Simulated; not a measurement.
# Sr4Zn4Ge6, LDA: a self-consistent calculation at fixed positions

Program: an electronic-structure code (development build), plane waves with its own PAW datasets. The cell is a known structure type with other elements put in, at an estimated volume. It was generated, and needn't be a real material.

## Input

Lengths are in Å, energies in eV and positions fractional. Keys for the starting density, mixing and convergence are left out.

```yaml
crystal:
  lattice:
    - [0.0, 4.143981, 0.0]
    - [7.856834, -2.07199, 0.0]
    - [-1.001596, 2.07199, -9.342179]
  atoms:
    - { symbol: Sr, position: [0.26694, 0.86979, 0.33591] }
    - { symbol: Sr, position: [0.73306, 0.13021, 0.66409] }
    - { symbol: Sr, position: [0.39248, 0.73675, 0.95179] }
    - { symbol: Sr, position: [0.60752, 0.26325, 0.04821] }
    - { symbol: Zn, position: [0.03802, 0.76172, 0.68568] }
    - { symbol: Zn, position: [0.96198, 0.23828, 0.31432] }
    - { symbol: Zn, position: [0.4113, 0.4737, 0.6511] }
    - { symbol: Zn, position: [0.5887, 0.5263, 0.3489] }
    - { symbol: Ge, position: [0.07517, 0.02567, 0.87533] }
    - { symbol: Ge, position: [0.92483, 0.97433, 0.12467] }
    - { symbol: Ge, position: [0.15194, 0.50662, 0.20274] }
    - { symbol: Ge, position: [0.84806, 0.49338, 0.79726] }
    - { symbol: Ge, position: [0.3892, 0.23654, 0.45814] }
    - { symbol: Ge, position: [0.6108, 0.76346, 0.54186] }
kpoints:
  mp_grid: { grid: [5, 3, 2], shift: [0.5, 0.5, 0.0] }
magnetization:
  spin_polarized: false
scf:
  occupations: { method: fermi_dirac, width: 0.0763 }
  lower_state_search: "off"
hamiltonian:
  pseudopotentials: { kind: paw }
  xc: lda
basis:
  ecutwfc: 420
```

## Result

- Free energy: -52061.2214 eV per cell, -3718.6587 eV per atom (its zero depends on the PAW datasets)
- Energy extrapolated to zero smearing: -52061.1416 eV per cell
- Valence electrons: 172
- k-points at the start of the run: 16
- Spin: not polarised

Electrons near each atom are the smooth valence density's integral over a sphere (radii in Å: Sr 1.40, Zn 1.40, Ge 1.40). The spheres may overlap, only waves up to 11 Å⁻¹ are summed, and the values aren't ionic charges.

| Atom | Electrons |
|---|---|
| Sr 1 | 8.19 |
| Sr 2 | 8.19 |
| Sr 3 | 8.19 |
| Sr 4 | 8.19 |
| Zn 5 | 11.53 |
| Zn 6 | 11.53 |
| Zn 7 | 11.47 |
| Zn 8 | 11.47 |
| Ge 9 | 13.07 |
| Ge 10 | 13.07 |
| Ge 11 | 13.09 |
| Ge 12 | 13.09 |
| Ge 13 | 13.13 |
| Ge 14 | 13.13 |

Long-wave Fourier components of the smooth valence density, as its integral over the cell times exp(-iG·r), in electrons:

| h k l | d, Å | Re | Im |
|---|---|---|---|
| 0 0 1 | 9.342 | -13.5 | 0.00 |
| 0 1 0 | 7.812 | -8.28 | 0.00 |
| 0 1 -1 | 6.334 | 27.7 | 0.00 |
| 0 1 1 | 5.701 | -1.18 | 0.00 |
| 0 0 2 | 4.671 | -14.8 | 0.00 |
| 0 1 -2 | 4.212 | 9.76 | 0.00 |
| 1 0 0 | 3.939 | 7.21 | 0.00 |
| 1 -1 1 | 3.939 | 7.21 | 0.00 |
| 0 2 0 | 3.906 | 7.76 | 0.00 |
| 1 0 1 | 3.895 | 18.3 | 0.00 |
| 1 -1 0 | 3.895 | 18.3 | 0.00 |
| 0 1 2 | 3.833 | 31.6 | 0.00 |
| 0 2 -1 | 3.749 | 22.9 | 0.00 |
| 0 2 1 | 3.474 | 32.1 | 0.00 |

This state isn't known to be the ground state.
